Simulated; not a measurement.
# Ir9Ce3, r2SCAN: a self-consistent calculation at fixed positions

Program: an electronic-structure code (development build), plane waves with its own PAW datasets. The cell is strained, with displaced atoms. It was generated, and needn't be a real material.

## Input

Lengths are in Å, energies in eV and positions fractional. Keys for the starting density, mixing and convergence are left out.

```yaml
crystal:
  lattice:
    - [2.580503, 4.464344, 0.012984]
    - [-2.557234, 4.45091, 0.013988]
    - [-0.009415, -2.946023, 8.557991]
  atoms:
    - { symbol: Ir, position: [0.597759, 0.073775, 0.265194] }
    - { symbol: Ir, position: [0.595507, 0.593037, 0.245554] }
    - { symbol: Ir, position: [0.064465, 0.605163, 0.266244] }
    - { symbol: Ir, position: [0.43727, 0.89641, 0.750136] }
    - { symbol: Ir, position: [0.910624, 0.426584, 0.746998] }
    - { symbol: Ir, position: [0.424391, 0.410893, 0.772848] }
    - { symbol: Ir, position: [0.30875, 0.332811, 0.002832] }
    - { symbol: Ir, position: [0.676945, 0.650872, 0.994998] }
    - { symbol: Ce, position: [0.15597, 0.128386, 0.414033] }
    - { symbol: Ce, position: [0.876167, 0.850477, 0.571795] }
    - { symbol: Ce, position: [0.001185, 0.002681, 0.999901] }
    - { symbol: Ir, position: [0.502462, 0.507451, 0.500704] }
kpoints:
  mp_grid: { grid: [4, 4, 2], shift: [0.0, 0.5, 0.0] }
magnetization:
  spin_polarized: false
scf:
  occupations: { method: fermi_dirac }
  lower_state_search: standard
hamiltonian:
  pseudopotentials: { kind: paw }
  xc: r2scan
basis:
  ecutwfc: 500
```

## Result

- Free energy: -127313.0628 eV per cell, -10609.4219 eV per atom (its zero depends on the PAW datasets)
- Energy extrapolated to zero smearing: -127312.8829 eV per cell
- Valence electrons: 189
- k-points at the start of the run: 16
- Spin: not polarised

Electrons near each atom are the smooth valence density's integral over a sphere (radii in Å: Ir 1.40, Ce 1.40). The spheres may overlap, only waves up to 11 Å⁻¹ are summed, and the values aren't ionic charges.

| Atom | Electrons |
|---|---|
| Ir 1 | 16.57 |
| Ir 2 | 16.55 |
| Ir 3 | 16.61 |
| Ir 4 | 16.52 |
| Ir 5 | 16.53 |
| Ir 6 | 16.49 |
| Ir 7 | 16.31 |
| Ir 8 | 16.47 |
| Ce 9 | 9.64 |
| Ce 10 | 9.59 |
| Ce 11 | 9.46 |
| Ir 12 | 16.44 |

Long-wave Fourier components of the smooth valence density, as its integral over the cell times exp(-iG·r), in electrons:

| h k l | d, Å | Re | Im |
|---|---|---|---|
| 0 0 1 | 8.567 | 7.14 | -0.54 |
| 1 0 0 | 4.398 | -29.0 | 4.45 |
| 1 1 -1 | 4.388 | -31.0 | -3.08 |
| 0 1 0 | 4.379 | -32.3 | 4.96 |
| 0 0 2 | 4.283 | -22.5 | 8.55 |
| 1 1 0 | 4.219 | -10.8 | -2.62 |
| 1 0 -1 | 4.211 | -8.37 | 1.84 |
| 0 1 -1 | 4.193 | -11.8 | 0.41 |
| 1 0 1 | 3.669 | 6.79 | -3.77 |
| 0 1 1 | 3.659 | 4.57 | -6.08 |
| 1 1 -2 | 3.652 | 13.6 | 1.12 |
| 1 1 1 | 3.378 | 0.03 | -0.66 |
| 1 0 -2 | 3.365 | -0.06 | -2.36 |
| 0 1 -2 | 3.355 | -3.10 | -2.45 |

This state isn't known to be the ground state.
